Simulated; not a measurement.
# BrSnN2S4, PBE: a self-consistent calculation at fixed positions

Program: an electronic-structure code (development build), plane waves with its own PAW datasets. The cell is a known structure type with other elements put in, then strained and with its atoms displaced. It was generated, and needn't be a real material.

## Input

Lengths are in Å, energies in eV and positions fractional. Keys for the starting density, mixing and convergence are left out.

```yaml
crystal:
  lattice:
    - [0.088994, 5.602981, 0.073028]
    - [5.552371, 0.088994, 0.097966]
    - [2.724466, 2.774263, -5.488086]
  atoms:
    - { symbol: Br, position: [0.990899, 0.041765, 0.986269] }
    - { symbol: Sn, position: [0.494618, 0.535688, 0.9986] }
    - { symbol: "N", position: [0.264998, 0.748829, 0.488815] }
    - { symbol: "N", position: [0.769882, 0.27221, 0.49231] }
    - { symbol: S, position: [0.337896, 0.376604, 0.722662] }
    - { symbol: S, position: [0.597635, 0.104197, 0.300156] }
    - { symbol: S, position: [0.919179, 0.910342, 0.709247] }
    - { symbol: S, position: [0.11759, 0.636077, 0.260311] }
kpoints:
  mp_grid: { grid: [4, 4, 3], shift: [0.0, 0.5, 0.5] }
magnetization:
  spin_polarized: false
scf:
  occupations: { method: gaussian, width: 0.1691 }
  lower_state_search: "off"
hamiltonian:
  pseudopotentials: { kind: paw }
  xc: pbe
basis:
  ecutwfc: 420
```

## Result

- Free energy: -13171.6953 eV per cell, -1646.4619 eV per atom (its zero depends on the PAW datasets)
- Energy extrapolated to zero smearing: -13171.6624 eV per cell
- Valence electrons: 55
- k-points at the start of the run: 24
- Spin: not polarised

Electrons near each atom are the smooth valence density's integral over a sphere (radii in Å: Br 1.40, Sn 1.40, N 1.02, S 1.32). The spheres may overlap, only waves up to 11 Å⁻¹ are summed, and the values aren't ionic charges.

| Atom | Electrons |
|---|---|
| Br 1 | 6.21 |
| Sn 2 | 12.20 |
| N 3 | 4.32 |
| N 4 | 4.24 |
| S 5 | 5.12 |
| S 6 | 5.05 |
| S 7 | 5.06 |
| S 8 | 5.19 |

Long-wave Fourier components of the smooth valence density, as its integral over the cell times exp(-iG·r), in electrons:

| h k l | d, Å | Re | Im |
|---|---|---|---|
| 0 0 1 | 5.570 | 4.15 | 0.00 |
| 1 0 0 | 5.054 | -4.74 | -2.13 |
| 0 1 0 | 5.035 | -5.46 | 1.08 |
| 1 0 1 | 4.953 | -5.00 | 1.33 |
| 0 1 1 | 4.899 | -4.94 | 2.11 |
| 1 1 1 | 4.004 | 6.52 | -2.26 |
| 1 -1 0 | 3.881 | 5.32 | 4.15 |
| 1 1 0 | 3.319 | 18.6 | 7.78 |
| 1 -1 1 | 3.194 | 16.8 | 14.4 |
| 1 1 2 | 3.187 | 18.4 | -12.5 |
| 1 -1 -1 | 3.174 | 18.7 | -8.68 |
| 0 1 -1 | 3.136 | -6.75 | 1.19 |
| 1 0 -1 | 3.131 | -5.78 | -1.58 |
| 1 0 2 | 3.059 | -6.89 | 0.06 |

This state isn't known to be the ground state.
